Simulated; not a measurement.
# Nb2P2S2, a composed functional: a self-consistent calculation at fixed positions

Program: an electronic-structure code (development build), plane waves with its own PAW datasets. The cell is strained, with displaced atoms. It was generated, and needn't be a real material.

## Input

Lengths are in Å, energies in eV and positions fractional. Keys for the starting density, mixing and convergence are left out.

```yaml
crystal:
  lattice:
    - [-0.009592, 0.003753, 4.753086]
    - [3.47055, -0.007889, -0.006979]
    - [1.726441, 5.944322, -2.375315]
  atoms:
    - { symbol: Nb, position: [0.609638, 0.91727, 0.230074], spin: 1.0 }
    - { symbol: Nb, position: [0.402273, 0.127976, 0.764749], spin: 1.0 }
    - { symbol: P, position: [0.23025, 0.504374, 0.995877] }
    - { symbol: P, position: [0.792006, 0.485861, 0.003946] }
    - { symbol: S, position: [0.220042, 0.788898, 0.423558] }
    - { symbol: S, position: [0.786481, 0.183084, 0.589664] }
kpoints:
  mp_grid: { grid: [2, 3, 2], shift: [0, 0, 0] }
magnetization:
  spin_polarized: true
scf:
  occupations: { method: fermi_dirac }
hamiltonian:
  pseudopotentials: { kind: paw }
  xc:
    exchange: hjs_pbesol
    correlation: pbesol
    exx: { coeff: 0.323, omega: 0.293 }
basis:
  ecutwfc: 420
```

## Result

The hybrid ran on the mesh above. Its free energy and density were then corrected to a 4×5×3 mesh, by adding the change that a PBEsol run showed between the two meshes.

- Free energy: -12319.3785 eV per cell, -2053.2298 eV per atom (its zero depends on the PAW datasets)
- Valence electrons: 48
- k-points at the start of the run: 8
- Spin: collinear, with every site's spin moment under 0.01 μB

Electrons near each atom are the smooth valence density's integral over a sphere (radii in Å: Nb 1.40, P 1.39, S 1.32). The spheres may overlap, only waves up to 11 Å⁻¹ are summed, and the values aren't ionic charges.

| Atom | Electrons |
|---|---|
| Nb 1 | 11.37 |
| Nb 2 | 11.39 |
| P 3 | 5.03 |
| P 4 | 5.00 |
| S 5 | 5.40 |
| S 6 | 5.41 |

Long-wave Fourier components of the smooth valence density, as its integral over the cell times exp(-iG·r), in electrons:

| h k l | d, Å | Re | Im |
|---|---|---|---|
| 0 0 1 | 5.950 | 1.57 | 0.40 |
| 1 0 0 | 4.416 | -12.0 | 0.44 |
| 1 0 -1 | 4.412 | -9.29 | 0.68 |
| 0 1 0 | 3.336 | 9.40 | -1.68 |
| 0 1 1 | 3.328 | 7.19 | -1.43 |
| 1 0 1 | 3.048 | 3.95 | 0.02 |
| 1 0 -2 | 3.043 | 5.07 | -0.90 |
| 0 0 2 | 2.975 | -6.77 | -0.66 |
| 1 -1 -1 | 2.808 | -8.34 | -1.35 |
| 1 1 0 | 2.797 | -8.04 | 2.58 |
| 0 1 -1 | 2.618 | -11.1 | 0.45 |
| 0 1 2 | 2.606 | -11.9 | 0.68 |
| 1 -1 0 | 2.544 | -6.54 | 0.08 |
| 1 -1 -2 | 2.535 | -3.22 | 0.13 |

This state isn't known to be the ground state.
